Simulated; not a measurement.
# Sr4Co8, PBE: a self-consistent calculation at fixed positions

Program: an electronic-structure code (development build), plane waves with its own PAW datasets. The cell is a known structure type with other elements put in, then strained and with its atoms displaced. It was generated, and needn't be a real material.

## Input

Lengths are in Å, energies in eV and positions fractional. Keys for the starting density, mixing and convergence are left out.

```yaml
crystal:
  lattice:
    - [6.680419, 0.115273, 0.071058]
    - [0.069896, 4.098246, -0.047502]
    - [0.081581, -0.089943, 7.922128]
  atoms:
    - { symbol: Sr, position: [0.262786, 0.247123, 0.889122] }
    - { symbol: Sr, position: [0.239363, 0.743106, 0.39366] }
    - { symbol: Sr, position: [0.754347, 0.247099, 0.610358] }
    - { symbol: Sr, position: [0.742329, 0.741769, 0.105736] }
    - { symbol: Co, position: [0.630938, 0.24984, 0.920047] }
    - { symbol: Co, position: [0.868297, 0.758405, 0.424157] }
    - { symbol: Co, position: [0.125873, 0.22554, 0.577352] }
    - { symbol: Co, position: [0.371145, 0.744638, 0.081841] }
    - { symbol: Co, position: [0.04549, 0.239343, 0.170685] }
    - { symbol: Co, position: [0.445822, 0.759128, 0.671997] }
    - { symbol: Co, position: [0.55606, 0.243421, 0.331071] }
    - { symbol: Co, position: [0.940129, 0.746781, 0.837837] }
kpoints:
  mp_grid: { grid: [3, 5, 3], shift: [0.5, 0.5, 0.5] }
magnetization:
  spin_polarized: false
scf:
  occupations: { method: fermi_dirac }
  lower_state_search: "off"
hamiltonian:
  pseudopotentials: { kind: paw }
  xc: pbe
basis:
  ecutwfc: 420
```

## Result

- Free energy: -55167.3480 eV per cell, -4597.2790 eV per atom (its zero depends on the PAW datasets)
- Energy extrapolated to zero smearing: -55166.7646 eV per cell
- Valence electrons: 176
- k-points at the start of the run: 23
- Spin: not polarised

Electrons near each atom are the smooth valence density's integral over a sphere (radii in Å: Sr 1.40, Co 1.39). The spheres may overlap, only waves up to 11 Å⁻¹ are summed, and the values aren't ionic charges.

| Atom | Electrons |
|---|---|
| Sr 1 | 8.50 |
| Sr 2 | 8.52 |
| Sr 3 | 8.53 |
| Sr 4 | 8.53 |
| Co 5 | 16.52 |
| Co 6 | 16.50 |
| Co 7 | 16.50 |
| Co 8 | 16.49 |
| Co 9 | 16.22 |
| Co 10 | 16.25 |
| Co 11 | 16.22 |
| Co 12 | 16.26 |

Long-wave Fourier components of the smooth valence density, as its integral over the cell times exp(-iG·r), in electrons:

| h k l | d, Å | Re | Im |
|---|---|---|---|
| 0 0 1 | 7.919 | 0.30 | 0.07 |
| 1 0 0 | 6.676 | 0.00 | 2.12 |
| 1 0 1 | 5.159 | -10.1 | -0.06 |
| 1 0 -1 | 5.051 | -9.93 | 1.62 |
| 0 1 0 | 4.096 | 4.23 | 0.15 |
| 0 0 2 | 3.960 | 6.91 | 0.74 |
| 0 1 -1 | 3.673 | 4.01 | 0.13 |
| 0 1 1 | 3.603 | -10.7 | 1.15 |
| 1 1 0 | 3.546 | 2.29 | -1.49 |
| 1 -1 0 | 3.438 | 0.95 | -0.67 |
| 1 0 2 | 3.438 | -24.9 | 0.57 |
| 1 0 -2 | 3.374 | 28.8 | 0.60 |
| 2 0 0 | 3.338 | 17.5 | 1.55 |
| 1 1 -1 | 3.247 | 7.54 | 2.47 |

This state isn't known to be the ground state.
